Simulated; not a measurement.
# Ru4S8, a composed functional: a self-consistent calculation at fixed positions

Program: an electronic-structure code (development build), plane waves with its own PAW datasets. The cell is strained, with displaced atoms. It was generated, and needn't be a real material.

## Input

Lengths are in Å, energies in eV and positions fractional. Keys for the starting density, mixing and convergence are left out.

```yaml
crystal:
  lattice:
    - [6.511697, 0.02867, -0.135313]
    - [0.02867, 6.722982, -0.070732]
    - [-0.135313, -0.070732, 6.583182]
  atoms:
    - { symbol: Ru, position: [0.005747, 0.975052, 0.98901] }
    - { symbol: Ru, position: [0.509276, 0.970686, 0.500243] }
    - { symbol: Ru, position: [0.508327, 0.493901, 0.986437] }
    - { symbol: Ru, position: [0.999523, 0.507995, 0.505647] }
    - { symbol: S, position: [0.618887, 0.626517, 0.623269] }
    - { symbol: S, position: [0.869969, 0.364854, 0.121047] }
    - { symbol: S, position: [0.114778, 0.868687, 0.364754] }
    - { symbol: S, position: [0.37856, 0.116549, 0.870308] }
    - { symbol: S, position: [0.370986, 0.375822, 0.386241] }
    - { symbol: S, position: [0.115711, 0.638761, 0.877752] }
    - { symbol: S, position: [0.866591, 0.122983, 0.624805] }
    - { symbol: S, position: [0.63094, 0.87343, 0.127651] }
kpoints:
  mp_grid: { grid: [3, 3, 3], shift: [0.5, 0.5, 0.5] }
magnetization:
  spin_polarized: false
scf:
  occupations: { method: fermi_dirac }
  lower_state_search: "off"
hamiltonian:
  pseudopotentials: { kind: paw }
  xc: { exchange: b88, correlation: lyp }
basis:
  ecutwfc: 420
```

## Result

- Free energy: -30818.6329 eV per cell, -2568.2194 eV per atom (its zero depends on the PAW datasets)
- Energy extrapolated to zero smearing: -30818.5158 eV per cell
- Valence electrons: 112
- k-points at the start of the run: 14
- Spin: not polarised

Electrons near each atom are the smooth valence density's integral over a sphere (radii in Å: Ru 1.40, S 1.32). The spheres may overlap, only waves up to 11 Å⁻¹ are summed, and the values aren't ionic charges.

| Atom | Electrons |
|---|---|
| Ru 1 | 14.60 |
| Ru 2 | 14.57 |
| Ru 3 | 14.51 |
| Ru 4 | 14.52 |
| S 5 | 5.02 |
| S 6 | 4.98 |
| S 7 | 4.99 |
| S 8 | 4.96 |
| S 9 | 4.94 |
| S 10 | 5.05 |
| S 11 | 4.98 |
| S 12 | 4.98 |

Long-wave Fourier components of the smooth valence density, as its integral over the cell times exp(-iG·r), in electrons:

| h k l | d, Å | Re | Im |
|---|---|---|---|
| 0 1 0 | 6.722 | 0.22 | 5.54 |
| 0 0 1 | 6.578 | -0.13 | 2.75 |
| 1 0 0 | 6.507 | 0.19 | 1.81 |
| 0 1 -1 | 4.751 | 0.59 | -0.63 |
| 1 0 -1 | 4.724 | 0.52 | 0.05 |
| 1 1 0 | 4.694 | 0.56 | 1.10 |
| 1 -1 0 | 4.657 | -0.09 | -1.36 |
| 0 1 1 | 4.653 | 0.62 | -1.68 |
| 1 0 1 | 4.534 | 0.66 | -0.67 |
| 1 1 -1 | 3.904 | 36.5 | 0.39 |
| 1 -1 -1 | 3.828 | 34.2 | -7.04 |
| 1 -1 1 | 3.774 | 35.2 | -4.99 |
| 1 1 1 | 3.743 | 35.8 | 2.57 |
| 0 2 0 | 3.361 | 39.9 | 6.86 |

This state isn't known to be the ground state.
